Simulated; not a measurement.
# Hg2Ce2Cs2Se6, PBE: a self-consistent calculation at fixed positions

Program: an electronic-structure code (development build), plane waves with its own PAW datasets. The cell is strained, with displaced atoms. It was generated, and needn't be a real material.

## Input

Lengths are in Å, energies in eV and positions fractional. Keys for the starting density, mixing and convergence are left out.

```yaml
crystal:
  lattice:
    - [4.360351, 0.011302, 0.005503]
    - [2.159798, -7.842314, 0.051159]
    - [-0.014245, 0.069493, -11.241408]
  atoms:
    - { symbol: Hg, position: [0.521327, 0.068557, 0.74054] }
    - { symbol: Hg, position: [0.603896, 0.931468, 0.2622] }
    - { symbol: Ce, position: [0.026471, 0.008474, 0.005721] }
    - { symbol: Ce, position: [0.986417, 0.990044, 0.486313] }
    - { symbol: Cs, position: [0.829692, 0.512295, 0.734073] }
    - { symbol: Cs, position: [0.230143, 0.482266, 0.249834] }
    - { symbol: Se, position: [0.371837, 0.249502, 0.898059] }
    - { symbol: Se, position: [0.668564, 0.730967, 0.438041] }
    - { symbol: Se, position: [0.654783, 0.754835, 0.050853] }
    - { symbol: Se, position: [0.365554, 0.220428, 0.545872] }
    - { symbol: Se, position: [0.029151, 0.881238, 0.72523] }
    - { symbol: Se, position: [0.928659, 0.108722, 0.2458] }
kpoints:
  mp_grid: { grid: [4, 3, 2], shift: [0.0, 0.5, 0.5] }
magnetization:
  spin_polarized: false
scf:
  occupations: { method: fermi_dirac }
  lower_state_search: "off"
hamiltonian:
  pseudopotentials: { kind: paw }
  xc: pbe
basis:
  ecutwfc: 420
```

## Result

- Free energy: -84945.8761 eV per cell, -7078.8230 eV per atom (its zero depends on the PAW datasets)
- Energy extrapolated to zero smearing: -84945.5770 eV per cell
- Valence electrons: 178
- k-points at the start of the run: 12
- Spin: not polarised

Electrons near each atom are the smooth valence density's integral over a sphere (radii in Å: Hg 1.40, Ce 1.40, Cs 1.40, Se 1.40). The spheres may overlap, only waves up to 11 Å⁻¹ are summed, and the values aren't ionic charges.

| Atom | Electrons |
|---|---|
| Hg 1 | 18.98 |
| Hg 2 | 18.84 |
| Ce 3 | 9.27 |
| Ce 4 | 9.36 |
| Cs 5 | 6.70 |
| Cs 6 | 6.70 |
| Se 7 | 15.27 |
| Se 8 | 15.08 |
| Se 9 | 15.02 |
| Se 10 | 15.13 |
| Se 11 | 15.25 |
| Se 12 | 15.37 |

Long-wave Fourier components of the smooth valence density, as its integral over the cell times exp(-iG·r), in electrons:

| h k l | d, Å | Re | Im |
|---|---|---|---|
| 0 0 1 | 11.241 | -7.47 | 1.42 |
| 0 1 0 | 7.847 | 63.2 | 0.75 |
| 0 1 -1 | 6.472 | -21.0 | 0.02 |
| 0 1 1 | 6.397 | 14.1 | -1.03 |
| 0 0 2 | 5.620 | -19.2 | 2.50 |
| 0 1 -2 | 4.596 | -26.6 | 9.39 |
| 0 1 2 | 4.543 | -16.9 | 1.45 |
| 1 0 0 | 4.207 | -17.5 | 16.6 |
| 1 1 0 | 4.196 | -36.6 | 16.8 |
| 1 0 1 | 3.941 | 21.8 | -5.08 |
| 1 0 -1 | 3.939 | -22.1 | 3.29 |
| 1 1 -1 | 3.938 | 21.1 | 0.65 |
| 0 2 0 | 3.924 | -4.41 | -6.24 |
| 1 1 1 | 3.923 | -15.0 | -5.99 |

This state isn't known to be the ground state.
